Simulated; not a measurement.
# FeC2N2Se2, a composed functional: a self-consistent calculation at fixed positions

Program: an electronic-structure code (development build), plane waves with its own PAW datasets. The cell is a known structure type with other elements put in, at an estimated volume. It was generated, and needn't be a real material.

## Input

Lengths are in Å, energies in eV and positions fractional. Keys for the starting density, mixing and convergence are left out.

```yaml
crystal:
  lattice:
    - [0.0, 3.880891, 0.0]
    - [5.512275, -1.940445, 0.0]
    - [1.65975, 0.0, -6.177865]
  atoms:
    - { symbol: Fe, position: [0.0, 0.0, 0.0] }
    - { symbol: C, position: [0.75861, 0.51722, 0.778] }
    - { symbol: C, position: [0.24139, 0.48278, 0.222] }
    - { symbol: "N", position: [0.85963, 0.71926, 0.82342] }
    - { symbol: "N", position: [0.14037, 0.28074, 0.17658] }
    - { symbol: Se, position: [0.6103, 0.2206, 0.7332] }
    - { symbol: Se, position: [0.3897, 0.7794, 0.2668] }
kpoints:
  mp_grid: { grid: [5, 4, 3], shift: [0.0, 0.0, 0.5] }
magnetization:
  spin_polarized: false
scf:
  occupations: { method: fermi_dirac }
  lower_state_search: "off"
hamiltonian:
  pseudopotentials: { kind: paw }
  xc:
    exchange: { pbe: { weight: 1.0, kappa: 0.762, mu: 0.1641 } }
    correlation: pbesol
basis:
  ecutwfc: 420
```

## Result

- Free energy: -16613.0601 eV per cell, -2373.2943 eV per atom (its zero depends on the PAW datasets)
- Energy extrapolated to zero smearing: -16613.0300 eV per cell
- Valence electrons: 66
- k-points at the start of the run: 31
- Spin: not polarised

Electrons near each atom are the smooth valence density's integral over a sphere (radii in Å: Fe 1.40, C 1.06, N 1.02, Se 1.40). The spheres may overlap, only waves up to 11 Å⁻¹ are summed, and the values aren't ionic charges.

| Atom | Electrons |
|---|---|
| Fe 1 | 15.40 |
| C 2 | 4.62 |
| C 3 | 4.62 |
| N 4 | 5.15 |
| N 5 | 5.15 |
| Se 6 | 15.33 |
| Se 7 | 15.33 |

Long-wave Fourier components of the smooth valence density, as its integral over the cell times exp(-iG·r), in electrons:

| h k l | d, Å | Re | Im |
|---|---|---|---|
| 0 0 1 | 6.178 | 16.8 | 0.00 |
| 0 1 0 | 5.324 | 11.0 | 0.00 |
| 0 1 1 | 4.677 | 29.3 | 0.00 |
| 1 -1 0 | 3.646 | -0.86 | 0.00 |
| 1 0 0 | 3.646 | -0.86 | 0.00 |
| 0 1 -1 | 3.598 | -5.83 | 0.00 |
| 1 0 1 | 3.270 | -8.33 | 0.00 |
| 1 -1 -1 | 3.270 | -8.33 | 0.00 |
| 0 0 2 | 3.089 | -18.3 | 0.00 |
| 0 1 2 | 3.035 | 2.66 | 0.00 |
| 1 -1 1 | 3.025 | 37.9 | 0.00 |
| 1 0 -1 | 3.025 | 37.9 | 0.00 |
| 0 2 1 | 2.714 | 21.3 | 0.00 |
| 0 2 0 | 2.662 | -10.0 | 0.00 |

This state isn't known to be the ground state.
